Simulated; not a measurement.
# CdSnNa2S4, a composed functional: a self-consistent calculation at fixed positions

Program: an electronic-structure code (development build), plane waves with its own PAW datasets. The cell is strained, with displaced atoms. It was generated, and needn't be a real material.

## Input

Lengths are in Å, energies in eV and positions fractional. Keys for the starting density, mixing and convergence are left out.

```yaml
crystal:
  lattice:
    - [4.420176, 4.602682, -0.051516]
    - [4.665848, -4.84473, -0.044832]
    - [4.598497, -0.117892, -4.562763]
  atoms:
    - { symbol: Cd, position: [0.012288, 0.975714, 0.511527] }
    - { symbol: Sn, position: [0.238991, 0.735981, 0.003997] }
    - { symbol: Na, position: [0.801735, 0.198295, 0.996215] }
    - { symbol: Na, position: [0.540299, 0.44964, 0.483799] }
    - { symbol: S, position: [0.594334, 0.826947, 0.01035] }
    - { symbol: S, position: [0.1589, 0.395738, 0.01036] }
    - { symbol: S, position: [0.324699, 0.060315, 0.576698] }
    - { symbol: S, position: [0.910348, 0.674471, 0.431437] }
kpoints:
  mp_grid: { grid: [4, 4, 4], shift: [0.5, 0.0, 0.0] }
magnetization:
  spin_polarized: false
scf:
  occupations: { method: fermi_dirac }
  lower_state_search: "off"
hamiltonian:
  pseudopotentials: { kind: paw }
  xc: { exchange: slater, correlation: lda }
basis:
  ecutwfc: 420
```

## Result

- Free energy: -20414.2667 eV per cell, -2551.7833 eV per atom (its zero depends on the PAW datasets)
- Energy extrapolated to zero smearing: -20414.2667 eV per cell
- Valence electrons: 76
- k-points at the start of the run: 32
- Spin: not polarised

Electrons near each atom are the smooth valence density's integral over a sphere (radii in Å: Cd 1.40, Sn 1.40, Na 1.40, S 1.32). The spheres may overlap, only waves up to 11 Å⁻¹ are summed, and the values aren't ionic charges.

| Atom | Electrons |
|---|---|
| Cd 1 | 18.87 |
| Sn 2 | 12.71 |
| Na 3 | 8.25 |
| Na 4 | 8.44 |
| S 5 | 5.36 |
| S 6 | 5.37 |
| S 7 | 5.53 |
| S 8 | 5.41 |

Long-wave Fourier components of the smooth valence density, as the integral over the cell of the density times exp(-iG·r), in electrons:

| h k l | d, Å | Re | Im |
|---|---|---|---|
| 0 1 1 | 5.431 | -8.88 | 7.82 |
| 0 1 0 | 5.351 | 11.7 | 7.77 |
| 1 0 1 | 5.252 | -6.57 | -4.78 |
| 1 0 0 | 5.165 | 13.2 | -6.03 |
| 1 -1 0 | 4.719 | 6.66 | -3.06 |
| 1 1 1 | 4.537 | -5.38 | 0.78 |
| 0 0 1 | 4.514 | -5.01 | -0.04 |
| 0 2 1 | 3.360 | -34.3 | -1.72 |
| 1 -1 1 | 3.265 | -32.7 | 22.9 |
| 1 -1 -1 | 3.258 | -33.3 | 22.4 |
| 1 1 2 | 3.237 | 24.7 | 2.10 |
| 2 0 1 | 3.188 | -33.9 | -2.37 |
| 1 1 0 | 3.164 | 25.8 | 1.92 |
| 1 -2 -1 | 2.870 | -13.0 | 1.71 |

This state isn't known to be the ground state.
